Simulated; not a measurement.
# Ba4O6Co2, r2SCAN: a self-consistent calculation at fixed positions

Program: an electronic-structure code (development build), plane waves with its own PAW datasets. The cell is a known structure type with other elements put in, then strained and with its atoms displaced. It was generated, and needn't be a real material.

## Input

Lengths are in Å, energies in eV and positions fractional. Keys for the starting density, mixing and convergence are left out.

```yaml
crystal:
  lattice:
    - [5.236392, 5.367181, 0.007234]
    - [2.613281, -2.678793, 0.001096]
    - [-0.973333, -2.687578, -11.711472]
  atoms:
    - { symbol: Ba, position: [0.072045, 0.425068, 0.727361] }
    - { symbol: Ba, position: [0.584899, 0.414551, 0.725906] }
    - { symbol: Ba, position: [0.425876, 0.569833, 0.27166] }
    - { symbol: Ba, position: [0.922989, 0.563061, 0.280644] }
    - { symbol: O, position: [0.833467, 0.023762, 0.656171] }
    - { symbol: O, position: [0.338651, 0.995785, 0.65314] }
    - { symbol: O, position: [0.677439, 0.968826, 0.346251] }
    - { symbol: O, position: [0.167224, 0.998609, 0.338704] }
    - { symbol: Co, position: [0.738444, 0.997671, 0.500879], spin: 3.0 }
    - { symbol: Co, position: [0.258488, 0.048727, 0.496305], spin: -3.0 }
    - { symbol: O, position: [0.495861, 0.538022, 0.492093] }
    - { symbol: O, position: [0.001573, 0.497004, 0.509114] }
kpoints:
  mp_grid: { grid: [3, 5, 2], shift: [0.5, 0.0, 0.5] }
magnetization:
  spin_polarized: true
scf:
  occupations: { method: fermi_dirac, width: 0.0982 }
hamiltonian:
  pseudopotentials: { kind: paw }
  xc: r2scan
basis:
  ecutwfc: 500
```

## Result

- Free energy: -37537.8228 eV per cell, -3128.1519 eV per atom (its zero depends on the PAW datasets)
- Energy extrapolated to zero smearing: -37537.7357 eV per cell
- Valence electrons: 110
- k-points at the start of the run: 15
- Spin: collinear
- Total spin moment of the cell: about -0.1 μB

Electrons near each atom are the smooth valence density's integral over a sphere (radii in Å: Ba 1.40, O 0.95, Co 1.39). The spheres may overlap, only waves up to 11 Å⁻¹ are summed, and the values aren't ionic charges. The spin moments are the program's own, from other spheres that don't overlap.

| Atom | Electrons | Spin moment, μB |
|---|---|---|
| Ba 1 | 7.42 | 0.00 |
| Ba 2 | 7.39 | 0.00 |
| Ba 3 | 7.40 | 0.01 |
| Ba 4 | 7.41 | 0.00 |
| O 5 | 5.69 | 0.10 |
| O 6 | 5.67 | -0.14 |
| O 7 | 5.69 | 0.13 |
| O 8 | 5.66 | -0.11 |
| Co 9 | 16.46 | 2.51 |
| Co 10 | 16.35 | -2.56 |
| O 11 | 5.51 | 0.01 |
| O 12 | 5.50 | -0.01 |

Long-wave Fourier components of the smooth valence density, as its integral over the cell times exp(-iG·r), in electrons:

| h k l | d, Å | Re | Im |
|---|---|---|---|
| 0 0 1 | 11.709 | -64.1 | -0.31 |
| 1 0 0 | 7.320 | -1.54 | 0.74 |
| 1 0 -1 | 6.913 | 2.67 | -0.99 |
| 0 0 2 | 5.855 | 6.35 | 0.76 |
| 1 0 1 | 5.681 | 0.68 | 0.22 |
| 1 0 -2 | 5.145 | -2.67 | -0.24 |
| 1 0 2 | 4.156 | -1.80 | -0.66 |
| 0 0 3 | 3.903 | -7.84 | -0.30 |
| 1 0 -3 | 3.801 | 2.41 | -0.26 |
| 2 0 -1 | 3.730 | 19.8 | -1.01 |
| 0 1 0 | 3.723 | 19.6 | -3.09 |
| 2 0 0 | 3.660 | -16.4 | 0.05 |
| 0 1 1 | 3.655 | -15.4 | 2.53 |
| 2 0 -2 | 3.456 | -32.8 | 1.03 |

This state isn't known to be the ground state.
